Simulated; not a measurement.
# Cd2Cu2F8, PBE: a self-consistent calculation at fixed positions

Program: an electronic-structure code (development build), plane waves with its own PAW datasets. The cell matches entry 4030528 of the Crystallography Open Database, at 1.026 times its volume per atom.

## Input

Lengths are in Å, energies in eV and positions fractional. Keys for the starting density, mixing and convergence are left out.

```yaml
crystal:
  lattice:
    - [-2.68718473, 2.68718473, 5.20490735]
    - [2.68718473, -2.68718473, 5.20490735]
    - [2.68718473, 2.68718473, -5.20490735]
  atoms:
    - { symbol: Cd, position: [0.25, 0.25, 0.0], spin: 0.0 }
    - { symbol: Cd, position: [0.75, 0.75, 0.0], spin: 0.0 }
    - { symbol: Cu, position: [0.5, 0.0, 0.5], spin: 1.0 }
    - { symbol: Cu, position: [0.0, 0.5, 0.5], spin: 1.0 }
    - { symbol: F, position: [0.8101, 0.3101, 0.8662], spin: 0.0 }
    - { symbol: F, position: [0.3101, 0.4439, 0.5], spin: 0.0 }
    - { symbol: F, position: [0.4439, 0.9439, 0.1338], spin: 0.0 }
    - { symbol: F, position: [0.9439, 0.8101, 0.5], spin: 0.0 }
    - { symbol: F, position: [0.6899, 0.5561, 0.5], spin: 0.0 }
    - { symbol: F, position: [0.1899, 0.6899, 0.1338], spin: 0.0 }
    - { symbol: F, position: [0.0561, 0.1899, 0.5], spin: 0.0 }
    - { symbol: F, position: [0.5561, 0.0561, 0.8662], spin: 0.0 }
kpoints:
  mp_grid: { grid: [4, 4, 5], shift: [0.5, 0.5, 0.0] }
magnetization:
  spin_polarized: true
scf:
  occupations: { method: gaussian, width: 0.2863 }
hamiltonian:
  pseudopotentials: { kind: paw }
  xc: pbe
basis:
  ecutwfc: 420
```

## Result

- Free energy: -36226.1247 eV per cell, -3018.8437 eV per atom (its zero depends on the PAW datasets)
- Energy extrapolated to zero smearing: -36226.1243 eV per cell
- Valence electrons: 134
- k-points at the start of the run: 26
- Spin: collinear
- Total spin moment of the cell: about 2.0 μB

Electrons near each atom are the smooth valence density's integral over a sphere (radii in Å: Cd 1.40, Cu 1.40, F 0.96). The spheres may overlap, only waves up to 11 Å⁻¹ are summed, and the values aren't ionic charges. The spin moments are the program's own, from other spheres that don't overlap.

| Atom | Electrons | Spin moment, μB |
|---|---|---|
| Cd 1 | 18.53 | 0.01 |
| Cd 2 | 18.53 | 0.01 |
| Cu 3 | 18.86 | 0.71 |
| Cu 4 | 18.86 | 0.71 |
| F 5 | 6.70 | 0.07 |
| F 6 | 6.70 | 0.07 |
| F 7 | 6.70 | 0.07 |
| F 8 | 6.70 | 0.07 |
| F 9 | 6.70 | 0.07 |
| F 10 | 6.70 | 0.07 |
| F 11 | 6.70 | 0.07 |
| F 12 | 6.70 | 0.07 |

Long-wave Fourier components of the smooth valence density, as its integral over the cell times exp(-iG·r), in electrons:

| h k l | d, Å | Re | Im |
|---|---|---|---|
| 1 1 -1 | 5.205 | -1.51 | 0.00 |
| 0 0 1 | 3.800 | -8.99 | 0.00 |
| 1 -1 0 | 3.800 | -8.99 | 0.00 |
| 0 2 -1 | 3.069 | -56.1 | 0.00 |
| 1 1 0 | 3.069 | -56.1 | 0.00 |
| 1 1 -2 | 3.069 | -56.1 | 0.00 |
| 2 0 -1 | 3.069 | -56.1 | 0.00 |
| 1 -1 1 | 2.687 | 24.8 | 0.00 |
| 1 -1 -1 | 2.687 | 24.8 | 0.00 |
| 2 2 -2 | 2.603 | 11.1 | 0.00 |
| 0 2 0 | 2.388 | 3.58 | 0.00 |
| 0 2 -2 | 2.388 | 3.58 | 0.00 |
| 2 0 0 | 2.388 | 3.58 | 0.00 |
| 2 0 -2 | 2.388 | 3.58 | 0.00 |

This state isn't known to be the ground state.
